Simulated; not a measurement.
# Li2U2N4, r2SCAN +U: a self-consistent calculation at fixed positions

Program: an electronic-structure code (development build), plane waves with its own PAW datasets. The cell is a known structure type with other elements put in, at an estimated volume. It was generated, and needn't be a real material.

## Input

Lengths are in Å, energies in eV and positions fractional. Keys for the starting density, mixing and convergence are left out.

```yaml
crystal:
  lattice:
    - [0.0, 4.3946388, 0.0]
    - [4.3946388, 0.0, 0.0]
    - [2.1973194, 2.1973194, -5.52675257]
  atoms:
    - { symbol: Li, position: [0.625, 0.375, 0.25] }
    - { symbol: Li, position: [0.375, 0.625, 0.75] }
    - { symbol: U, position: [0.875, 0.125, 0.75] }
    - { symbol: U, position: [0.125, 0.875, 0.25] }
    - { symbol: "N", position: [0.33425, 0.08425, 0.8315] }
    - { symbol: "N", position: [0.08425, 0.33425, 0.3315] }
    - { symbol: "N", position: [0.66575, 0.91575, 0.1685] }
    - { symbol: "N", position: [0.91575, 0.66575, 0.6685] }
kpoints:
  mp_grid: { grid: [5, 5, 3], shift: [0.0, 0.0, 0.0] }
magnetization:
  spin_polarized: true
scf:
  occupations: { method: fermi_dirac }
hamiltonian:
  pseudopotentials: { kind: paw }
  xc: r2scan
  hubbard:
    projectors: all-electron-ortho-atomic
    sites: [{ species: U, l: f, u_eff: 5.58 }]
basis:
  ecutwfc: 500
```

## Result

- Free energy: -30152.1102 eV per cell, -3769.0138 eV per atom (its zero depends on the PAW datasets)
- Energy extrapolated to zero smearing: -30152.1102 eV per cell
- Valence electrons: 54
- k-points at the start of the run: 38 (the crystal's symmetry wasn't imposed)
- Spin: collinear
- Total spin moment of the cell: about 0.0 μB

Electrons near each atom are the smooth valence density's integral over a sphere (radii in Å: Li 1.40, U 1.40, N 1.02). The spheres may overlap, only waves up to 11 Å⁻¹ are summed, and the values aren't ionic charges. The spin moments are the program's own, from other spheres that don't overlap.

| Atom | Electrons | Spin moment, μB |
|---|---|---|
| Li 1 | 2.97 | 0.00 |
| Li 2 | 2.97 | 0.00 |
| U 3 | 11.05 | -1.07 |
| U 4 | 11.05 | 1.07 |
| N 5 | 5.01 | 0.04 |
| N 6 | 5.01 | -0.04 |
| N 7 | 5.01 | -0.04 |
| N 8 | 5.01 | 0.04 |

Long-wave Fourier components of the smooth valence density, as the integral over the cell of the density times exp(-iG·r), in electrons:

| h k l | d, Å | Re | Im |
|---|---|---|---|
| 0 1 0 | 4.084 | 11.3 | 0.00 |
| 0 1 1 | 4.084 | 11.3 | 0.00 |
| 1 0 0 | 4.084 | 11.3 | 0.00 |
| 1 0 1 | 4.084 | -11.3 | 0.00 |
| 0 1 2 | 2.824 | 2.46 | 0.00 |
| 0 1 -1 | 2.824 | 2.46 | 0.00 |
| 1 0 2 | 2.824 | 2.46 | 0.00 |
| 1 0 -1 | 2.824 | -2.46 | 0.00 |
| 0 0 2 | 2.763 | -19.7 | 0.00 |
| 1 1 0 | 2.709 | 1.12 | 0.00 |
| 1 1 2 | 2.709 | -1.12 | 0.00 |
| 1 -1 1 | 2.709 | -1.12 | 0.00 |
| 1 -1 -1 | 2.709 | 1.12 | 0.00 |
| 0 2 1 | 2.197 | 18.3 | 0.00 |

This state isn't known to be the ground state. An open f shell has many self-consistent states, and a run often ends in a higher one.
